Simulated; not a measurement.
# Eu4Pd4Tl4, a composed functional: a self-consistent calculation at fixed positions

Program: an electronic-structure code (development build), plane waves with its own PAW datasets. The cell is a known structure type with other elements put in, at an estimated volume. It was generated, and needn't be a real material.

## Input

Lengths are in Å, energies in eV and positions fractional. Keys for the starting density, mixing and convergence are left out.

```yaml
crystal:
  lattice:
    - [6.476918, 0.0, 0.0]
    - [0.0, 6.429764, 0.0]
    - [-2.589248, 0.0, 7.352554]
  atoms:
    - { symbol: Eu, position: [0.31761, 0.13482, 0.11322] }
    - { symbol: Eu, position: [0.18239, 0.63482, 0.38678] }
    - { symbol: Eu, position: [0.68239, 0.86518, 0.88678] }
    - { symbol: Eu, position: [0.81761, 0.36518, 0.61322] }
    - { symbol: Pd, position: [0.92589, 0.10156, 0.314] }
    - { symbol: Pd, position: [0.57411, 0.60156, 0.186] }
    - { symbol: Pd, position: [0.07411, 0.89844, 0.686] }
    - { symbol: Pd, position: [0.42589, 0.39844, 0.814] }
    - { symbol: Tl, position: [0.31759, 0.13233, 0.55401] }
    - { symbol: Tl, position: [0.18241, 0.63233, 0.94599] }
    - { symbol: Tl, position: [0.68241, 0.86767, 0.44599] }
    - { symbol: Tl, position: [0.81759, 0.36767, 0.05401] }
kpoints:
  mp_grid: { grid: [3, 3, 3], shift: [0.0, 0.5, 0.5] }
magnetization:
  spin_polarized: false
scf:
  occupations: { method: cold, width: 0.063 }
hamiltonian:
  pseudopotentials: { kind: paw }
  xc: { exchange: r2scan, correlation: pbe }
basis:
  ecutwfc: 500
```

## Result

- Free energy: -108860.2425 eV per cell, -9071.6869 eV per atom (its zero depends on the PAW datasets)
- Energy extrapolated to zero smearing: -108860.2310 eV per cell
- Valence electrons: 192
- k-points at the start of the run: 10
- Spin: not polarised

Electrons near each atom are the smooth valence density's integral over a sphere (radii in Å: Eu 1.40, Pd 1.40, Tl 1.40). The spheres may overlap, only waves up to 11 Å⁻¹ are summed, and the values aren't ionic charges.

| Atom | Electrons |
|---|---|
| Eu 1 | 14.61 |
| Eu 2 | 14.61 |
| Eu 3 | 14.61 |
| Eu 4 | 14.61 |
| Pd 5 | 17.41 |
| Pd 6 | 17.41 |
| Pd 7 | 17.41 |
| Pd 8 | 17.41 |
| Tl 9 | 11.54 |
| Tl 10 | 11.54 |
| Tl 11 | 11.54 |
| Tl 12 | 11.54 |

Long-wave Fourier components of the smooth valence density, as its integral over the cell times exp(-iG·r), in electrons:

| h k l | d, Å | Re | Im |
|---|---|---|---|
| 1 0 -1 | 5.726 | -29.0 | 0.00 |
| 0 1 1 | 4.840 | -18.3 | 0.00 |
| 0 1 -1 | 4.840 | -18.3 | 0.00 |
| 1 1 0 | 4.429 | 17.9 | 0.00 |
| 1 -1 0 | 4.429 | 17.9 | 0.00 |
| 1 1 -1 | 4.276 | 14.6 | 0.00 |
| 1 -1 -1 | 4.276 | -14.6 | 0.00 |
| 1 0 1 | 4.080 | -14.6 | 0.00 |
| 0 0 2 | 3.676 | -4.56 | 0.00 |
| 1 1 1 | 3.445 | -27.4 | 0.00 |
| 1 -1 1 | 3.445 | 27.4 | 0.00 |
| 1 1 -2 | 3.238 | 16.0 | 0.00 |
| 1 -1 -2 | 3.238 | 16.0 | 0.00 |
| 0 2 0 | 3.215 | 6.44 | 0.00 |

This state isn't known to be the ground state.
